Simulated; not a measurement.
# Yb2S4Rb2, PBE: a self-consistent calculation at fixed positions

Program: an electronic-structure code (development build), plane waves with its own PAW datasets. The cell is a known structure type with other elements put in, at an estimated volume. It was generated, and needn't be a real material.

## Input

Lengths are in Å, energies in eV and positions fractional. Keys for the starting density, mixing and convergence are left out.

```yaml
crystal:
  lattice:
    - [0.0, 6.83332423, 0.0]
    - [-1.97261466, 1.13888704, 7.52536597]
    - [1.97261466, 1.13888704, 7.52536597]
  atoms:
    - { symbol: Yb, position: [0.25, 0.25, 0.25] }
    - { symbol: Yb, position: [0.75, 0.75, 0.75] }
    - { symbol: S, position: [0.38485, 0.84545, 0.84545] }
    - { symbol: S, position: [0.88485, 0.34545, 0.34545] }
    - { symbol: S, position: [0.11515, 0.65455, 0.65455] }
    - { symbol: S, position: [0.61515, 0.15455, 0.15455] }
    - { symbol: Rb, position: [0.0, 0.0, 0.0] }
    - { symbol: Rb, position: [0.5, 0.5, 0.5] }
kpoints:
  mp_grid: { grid: [3, 5, 5], shift: [0.0, 0.0, 0.0] }
magnetization:
  spin_polarized: true
scf:
  occupations: { method: gaussian, width: 0.068 }
hamiltonian:
  pseudopotentials: { kind: paw }
  xc: pbe
basis:
  ecutwfc: 420
```

## Result

- Free energy: -37745.3632 eV per cell, -4718.1704 eV per atom (its zero depends on the PAW datasets)
- Energy extrapolated to zero smearing: -37745.3492 eV per cell
- Valence electrons: 90
- k-points at the start of the run: 24
- Spin: collinear
- Total spin moment of the cell: about -1.7 μB

Electrons near each atom are the smooth valence density's integral over a sphere (radii in Å: Yb 1.40, S 1.32, Rb 1.40). The spheres may overlap, only waves up to 11 Å⁻¹ are summed, and the values aren't ionic charges. The spin moments are the program's own, from other spheres that don't overlap.

| Atom | Electrons | Spin moment, μB |
|---|---|---|
| Yb 1 | 22.04 | -0.57 |
| Yb 2 | 22.04 | -0.57 |
| S 3 | 5.40 | -0.10 |
| S 4 | 5.40 | -0.10 |
| S 5 | 5.40 | -0.10 |
| S 6 | 5.40 | -0.10 |
| Rb 7 | 7.50 | -0.01 |
| Rb 8 | 7.50 | -0.01 |

Long-wave Fourier components of the smooth valence density, as the integral over the cell of the density times exp(-iG·r), in electrons:

| h k l | d, Å | Re | Im |
|---|---|---|---|
| 0 1 1 | 7.525 | -36.8 | 0.00 |
| 0 2 2 | 3.763 | 36.3 | 0.00 |
| 1 0 1 | 3.378 | -23.6 | 0.00 |
| 1 1 0 | 3.378 | -23.6 | 0.00 |
| 2 0 0 | 3.378 | -23.6 | 0.00 |
| 1 0 -1 | 3.270 | 31.6 | 0.00 |
| 1 -1 0 | 3.270 | 31.6 | 0.00 |
| 2 1 1 | 3.270 | 31.6 | 0.00 |
| 1 1 2 | 2.923 | 49.4 | 0.00 |
| 1 2 1 | 2.923 | 49.4 | 0.00 |
| 2 -1 -1 | 2.923 | 49.4 | 0.00 |
| 1 -1 -2 | 2.724 | -18.4 | 0.00 |
| 1 -2 -1 | 2.724 | -18.4 | 0.00 |
| 2 2 2 | 2.724 | -18.4 | 0.00 |

This state isn't known to be the ground state.
